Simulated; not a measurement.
# S8Re4, r2SCAN: a self-consistent calculation at fixed positions

Program: an electronic-structure code (development build), plane waves with its own PAW datasets. The cell is a known structure type with other elements put in, at an estimated volume. It was generated, and needn't be a real material.

## Input

Lengths are in Å, energies in eV and positions fractional. Keys for the starting density, mixing and convergence are left out.

```yaml
crystal:
  lattice:
    - [6.436708, 0.0, 0.0]
    - [-3.061806, 5.537322, 0.0]
    - [-0.204794, -2.007877, 6.124207]
  atoms:
    - { symbol: S, position: [0.36, 0.4875, 0.2228] }
    - { symbol: S, position: [0.64, 0.5125, 0.7772] }
    - { symbol: Re, position: [0.302, 0.3038, 0.4937] }
    - { symbol: Re, position: [0.698, 0.6962, 0.5063] }
    - { symbol: S, position: [0.362, 0.983, 0.222] }
    - { symbol: S, position: [0.638, 0.017, 0.778] }
    - { symbol: S, position: [0.1221, 0.9893, 0.7089] }
    - { symbol: S, position: [0.8779, 0.0107, 0.2911] }
    - { symbol: S, position: [0.1221, 0.4893, 0.7089] }
    - { symbol: S, position: [0.8779, 0.5107, 0.2911] }
    - { symbol: Re, position: [0.3027, 0.7474, 0.4943] }
    - { symbol: Re, position: [0.6973, 0.2526, 0.5057] }
kpoints:
  mp_grid: { grid: [3, 4, 3], shift: [0.5, 0.5, 0.5] }
magnetization:
  spin_polarized: false
scf:
  occupations: { method: fermi_dirac, width: 0.0157 }
  lower_state_search: "off"
hamiltonian:
  pseudopotentials: { kind: paw }
  xc: r2scan
basis:
  ecutwfc: 500
```

## Result

- Free energy: -50776.5851 eV per cell, -4231.3821 eV per atom (its zero depends on the PAW datasets)
- Energy extrapolated to zero smearing: -50776.5851 eV per cell
- Valence electrons: 108
- k-points at the start of the run: 18
- Spin: not polarised

Electrons near each atom are the smooth valence density's integral over a sphere (radii in Å: S 1.32, Re 1.40). The spheres may overlap, only waves up to 11 Å⁻¹ are summed, and the values aren't ionic charges.

| Atom | Electrons |
|---|---|
| S 1 | 5.73 |
| S 2 | 5.73 |
| Re 3 | 14.13 |
| Re 4 | 14.13 |
| S 5 | 5.42 |
| S 6 | 5.42 |
| S 7 | 5.40 |
| S 8 | 5.40 |
| S 9 | 5.64 |
| S 10 | 5.64 |
| Re 11 | 14.04 |
| Re 12 | 14.04 |

Long-wave Fourier components of the smooth valence density, as its integral over the cell times exp(-iG·r), in electrons:

| h k l | d, Å | Re | Im |
|---|---|---|---|
| 0 0 1 | 6.124 | -52.5 | 0.00 |
| 1 0 0 | 5.536 | -14.4 | 0.00 |
| 1 -1 0 | 5.442 | 1.27 | 0.00 |
| 0 1 0 | 5.262 | -8.37 | 0.00 |
| 0 1 -1 | 4.798 | 7.99 | 0.00 |
| 1 0 -1 | 4.546 | 12.6 | 0.00 |
| 1 -1 1 | 4.386 | -0.87 | 0.00 |
| 1 -1 -1 | 3.810 | -1.78 | 0.00 |
| 1 0 1 | 3.775 | 6.54 | 0.00 |
| 0 1 1 | 3.490 | 6.86 | 0.00 |
| 2 -1 0 | 3.216 | 5.91 | 0.00 |
| 1 1 -1 | 3.160 | -3.14 | 0.00 |
| 1 1 0 | 3.105 | 3.04 | 0.00 |
| 0 1 -2 | 3.099 | -6.08 | 0.00 |

This state isn't known to be the ground state.
